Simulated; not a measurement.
# Ho2Sn4, PBE: a self-consistent calculation at fixed positions

Program: an electronic-structure code (development build), plane waves with its own PAW datasets. The cell is a known structure type with other elements put in, then strained and with its atoms displaced. It was generated, and needn't be a real material.

## Input

Lengths are in Å, energies in eV and positions fractional. Keys for the starting density, mixing and convergence are left out.

```yaml
crystal:
  lattice:
    - [-2.325849, 3.730274, 4.349111]
    - [4.628615, 0.002637, -0.014266]
    - [2.330168, 3.789863, -4.397675]
  atoms:
    - { symbol: Ho, position: [0.831206, 0.585987, 0.701029] }
    - { symbol: Ho, position: [0.200185, 0.473627, 0.323503] }
    - { symbol: Sn, position: [0.231344, 0.1767, 0.891411] }
    - { symbol: Sn, position: [0.609218, 0.208048, 0.274614] }
    - { symbol: Sn, position: [0.802364, 0.845527, 0.125854] }
    - { symbol: Sn, position: [0.374647, 0.846865, 0.707305] }
kpoints:
  mp_grid: { grid: [3, 5, 3], shift: [0.5, 0.0, 0.0] }
magnetization:
  spin_polarized: false
scf:
  occupations: { method: fermi_dirac }
  lower_state_search: "off"
hamiltonian:
  pseudopotentials: { kind: paw }
  xc: pbe
basis:
  ecutwfc: 420
```

## Result

- Free energy: -46732.6585 eV per cell, -7788.7764 eV per atom (its zero depends on the PAW datasets)
- Energy extrapolated to zero smearing: -46731.9806 eV per cell
- Valence electrons: 98
- k-points at the start of the run: 23
- Spin: not polarised

Electrons near each atom are the smooth valence density's integral over a sphere (radii in Å: Ho 1.40, Sn 1.40). The spheres may overlap, only waves up to 11 Å⁻¹ are summed, and the values aren't ionic charges.

| Atom | Electrons |
|---|---|
| Ho 1 | 18.95 |
| Ho 2 | 18.97 |
| Sn 3 | 12.45 |
| Sn 4 | 12.43 |
| Sn 5 | 12.40 |
| Sn 6 | 12.42 |

Long-wave Fourier components of the smooth valence density, as its integral over the cell times exp(-iG·r), in electrons:

| h k l | d, Å | Re | Im |
|---|---|---|---|
| 0 0 1 | 5.735 | -1.16 | -0.17 |
| 1 0 0 | 5.662 | 2.28 | -2.86 |
| 1 0 -1 | 4.366 | 2.28 | 0.12 |
| 1 -1 -1 | 4.100 | -7.00 | -2.69 |
| 0 1 0 | 4.079 | -11.0 | 3.48 |
| 0 1 1 | 3.944 | 0.54 | -0.36 |
| 1 -1 0 | 3.940 | -0.80 | -4.93 |
| 1 0 1 | 3.760 | 0.73 | 4.61 |
| 1 -1 -2 | 2.944 | 26.7 | 5.68 |
| 0 1 -1 | 2.927 | 27.0 | -4.82 |
| 2 -1 -1 | 2.923 | -29.7 | 0.13 |
| 1 1 0 | 2.909 | -24.4 | 6.68 |
| 0 0 2 | 2.867 | -31.3 | 1.14 |
| 2 0 0 | 2.831 | -29.5 | 6.52 |

This state isn't known to be the ground state.
